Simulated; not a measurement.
# W2Se4, a composed functional: a self-consistent calculation at fixed positions

Program: an electronic-structure code (development build), plane waves with its own PAW datasets. The cell matches entry 9012193 of the Crystallography Open Database, at 1.042 times its volume per atom.

## Input

Lengths are in Å, energies in eV and positions fractional. Keys for the starting density, mixing and convergence are left out.

```yaml
crystal:
  lattice:
    - [3.32676833, 0.0, 0.0]
    - [-1.66338417, 2.88107058, 0.0]
    - [0.0, 0.0, 13.13678172]
  atoms:
    - { symbol: W, position: [0.33333, 0.66667, 0.25] }
    - { symbol: W, position: [0.66666, 0.33333, 0.75] }
    - { symbol: Se, position: [0.33333, 0.66667, 0.6211] }
    - { symbol: Se, position: [0.66666, 0.33333, 0.1211] }
    - { symbol: Se, position: [0.33333, 0.66667, 0.8789] }
    - { symbol: Se, position: [0.66667, 0.33334, 0.3789] }
kpoints:
  mp_grid: { grid: [6, 6, 2], shift: [0.0, 0.0, 0.5] }
magnetization:
  spin_polarized: true
scf:
  occupations: { method: cold, width: 0.0572 }
hamiltonian:
  pseudopotentials: { kind: paw }
  xc: { exchange: { b88: 0.48, rpbe: 0.52 }, correlation: vwn5 }
basis:
  ecutwfc: 420
```

## Result

- Free energy: -43059.3617 eV per cell, -7176.5603 eV per atom (its zero depends on the PAW datasets)
- Energy extrapolated to zero smearing: -43059.3617 eV per cell
- Valence electrons: 92
- k-points at the start of the run: 7
- Spin: collinear, with every site's spin moment under 0.01 μB

Electrons near each atom are the smooth valence density's integral over a sphere (radii in Å: W 1.40, Se 1.40). The spheres may overlap, only waves up to 11 Å⁻¹ are summed, and the values aren't ionic charges.

| Atom | Electrons |
|---|---|
| W 1 | 12.55 |
| W 2 | 12.55 |
| Se 3 | 15.25 |
| Se 4 | 15.25 |
| Se 5 | 15.25 |
| Se 6 | 15.25 |

Long-wave Fourier components of the smooth valence density, as its integral over the cell times exp(-iG·r), in electrons:

| h k l | d, Å | Re | Im |
|---|---|---|---|
| 0 0 2 | 6.568 | -21.2 | 0.00 |
| 0 0 4 | 3.284 | -29.7 | 0.00 |
| 1 0 0 | 2.881 | -28.3 | 0.00 |
| 0 1 0 | 2.881 | -28.3 | 0.00 |
| 1 -1 0 | 2.881 | -28.3 | 0.00 |
| 1 0 1 | 2.814 | 13.2 | 0.00 |
| 1 0 -1 | 2.814 | -13.2 | 0.00 |
| 0 1 1 | 2.814 | -13.2 | 0.00 |
| 0 1 -1 | 2.814 | 13.2 | 0.00 |
| 1 -1 1 | 2.814 | -13.2 | 0.00 |
| 1 -1 -1 | 2.814 | 13.2 | 0.00 |
| 1 0 2 | 2.638 | 5.20 | 0.00 |
| 1 0 -2 | 2.638 | 5.20 | 0.00 |
| 0 1 2 | 2.638 | 5.20 | 0.00 |

This state isn't known to be the ground state.
